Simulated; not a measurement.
# PBO4, r2SCAN: a self-consistent calculation at fixed positions

Program: an electronic-structure code (development build), plane waves with its own PAW datasets. The cell is a known structure type with other elements put in, at an estimated volume, with no exact symmetry. It was generated, and needn't be a real material.

## Input

Lengths are in Å, energies in eV and positions fractional. Keys for the starting density, mixing and convergence are left out.

```yaml
crystal:
  lattice:
    - [0.00967868, 4.41653501, -0.00071768]
    - [4.39200912, 0.00967868, -0.01950009]
    - [2.21578911, 2.21365616, -3.34766777]
  atoms:
    - { symbol: P, position: [0.99047, 0.990754, 0.999419] }
    - { symbol: B, position: [0.742954, 0.255825, 0.48673] }
    - { symbol: O, position: [0.399202, 0.259633, 0.750249] }
    - { symbol: O, position: [0.725852, 0.13135, 0.265971] }
    - { symbol: O, position: [0.866899, 0.990854, 0.74937] }
    - { symbol: O, position: [0.000938, 0.6105, 0.261994] }
kpoints:
  mp_grid: { grid: [5, 5, 5], shift: [0.5, 0.5, 0.5] }
magnetization:
  spin_polarized: false
scf:
  occupations: { method: gaussian, width: 0.0296 }
  lower_state_search: "off"
hamiltonian:
  pseudopotentials: { kind: paw }
  xc: r2scan
total_charge: 2
basis:
  ecutwfc: 500
```

## Result

- Free energy: -3197.0694 eV per cell, -532.8449 eV per atom (its zero depends on the PAW datasets)
- Energy extrapolated to zero smearing: -3197.0662 eV per cell
- Valence electrons: 30
- k-points at the start of the run: 63
- Spin: not polarised

Electrons near each atom are the smooth valence density's integral over a sphere (radii in Å: P 1.39, B 1.15, O 0.95). The spheres may overlap, only waves up to 11 Å⁻¹ are summed, and the values aren't ionic charges.

| Atom | Electrons |
|---|---|
| P 1 | 8.78 |
| B 2 | 5.07 |
| O 3 | 5.72 |
| O 4 | 5.79 |
| O 5 | 5.81 |
| O 6 | 5.82 |

Long-wave Fourier components of the smooth valence density, as its integral over the cell times exp(-iG·r), in electrons:

| h k l | d, Å | Re | Im |
|---|---|---|---|
| 0 1 1 | 3.684 | 5.91 | 6.61 |
| 1 0 1 | 3.684 | 5.84 | -6.47 |
| 1 0 0 | 3.683 | 5.39 | 7.00 |
| 0 1 0 | 3.654 | 6.01 | -6.21 |
| 0 0 1 | 3.337 | -0.30 | -0.09 |
| 1 1 1 | 3.121 | -0.50 | 0.57 |
| 1 -1 0 | 3.107 | -0.71 | -0.73 |
| 1 1 2 | 2.287 | 0.59 | -10.3 |
| 1 -1 -1 | 2.281 | 1.90 | -10.3 |
| 1 1 0 | 2.272 | 1.09 | 10.7 |
| 1 -1 1 | 2.267 | 1.73 | 10.4 |
| 2 0 1 | 2.208 | -6.28 | 0.82 |
| 0 2 1 | 2.196 | -6.21 | 0.40 |
| 0 1 2 | 1.992 | -1.98 | 2.73 |

This state isn't known to be the ground state.
